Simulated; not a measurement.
# Pd3Y, a composed functional: a self-consistent calculation at fixed positions

Program: an electronic-structure code (development build), plane waves with its own PAW datasets. The cell is strained, with displaced atoms. It was generated, and needn't be a real material.

## Input

Lengths are in Å, energies in eV and positions fractional. Keys for the starting density, mixing and convergence are left out.

```yaml
crystal:
  lattice:
    - [4.038318, -0.084087, -0.064252]
    - [-0.084087, 4.039024, -0.099802]
    - [-0.064252, -0.099802, 3.933323]
  atoms:
    - { symbol: Pd, position: [0.997735, 0.511938, 0.49637] }
    - { symbol: Pd, position: [0.504333, 0.986915, 0.517647] }
    - { symbol: Pd, position: [0.493951, 0.486058, 0.993794] }
    - { symbol: "Y", position: [0.997577, 0.020925, 0.007261] }
kpoints:
  mp_grid: { grid: [5, 5, 5], shift: [0.5, 0.5, 0.5] }
magnetization:
  spin_polarized: false
scf:
  occupations: { method: fermi_dirac }
  lower_state_search: "off"
hamiltonian:
  pseudopotentials: { kind: paw }
  xc: { exchange: r2scan, correlation: pbe }
basis:
  ecutwfc: 500
```

## Result

- Free energy: -24818.3603 eV per cell, -6204.5901 eV per atom (its zero depends on the PAW datasets)
- Energy extrapolated to zero smearing: -24818.3328 eV per cell
- Valence electrons: 65
- k-points at the start of the run: 63
- Spin: not polarised

Electrons near each atom are the smooth valence density's integral over a sphere (radii in Å: Pd 1.40, Y 1.40). The spheres may overlap, only waves up to 11 Å⁻¹ are summed, and the values aren't ionic charges.

| Atom | Electrons |
|---|---|
| Pd 1 | 17.52 |
| Pd 2 | 17.52 |
| Pd 3 | 17.51 |
| Y 4 | 9.17 |

Long-wave Fourier components of the smooth valence density, as its integral over the cell times exp(-iG·r), in electrons:

| h k l | d, Å | Re | Im |
|---|---|---|---|
| 1 0 0 | 4.034 | -7.08 | 0.16 |
| 0 1 0 | 4.032 | -7.11 | 0.04 |
| 0 0 1 | 3.928 | -6.98 | 1.45 |
| 1 -1 0 | 2.915 | -6.30 | 0.41 |
| 0 1 -1 | 2.888 | -6.16 | -4.29 |
| 1 0 -1 | 2.863 | -6.33 | 1.35 |
| 1 1 0 | 2.793 | -6.29 | 0.90 |
| 1 0 1 | 2.768 | -6.24 | -2.91 |
| 0 1 1 | 2.744 | -6.14 | -2.45 |
| 1 -1 1 | 2.355 | 31.2 | -0.71 |
| 1 1 -1 | 2.342 | 31.0 | 1.28 |
| 1 -1 -1 | 2.327 | 30.9 | 0.52 |
| 1 1 1 | 2.215 | 28.9 | 0.06 |
| 2 0 0 | 2.017 | 25.4 | 0.46 |

This state isn't known to be the ground state.
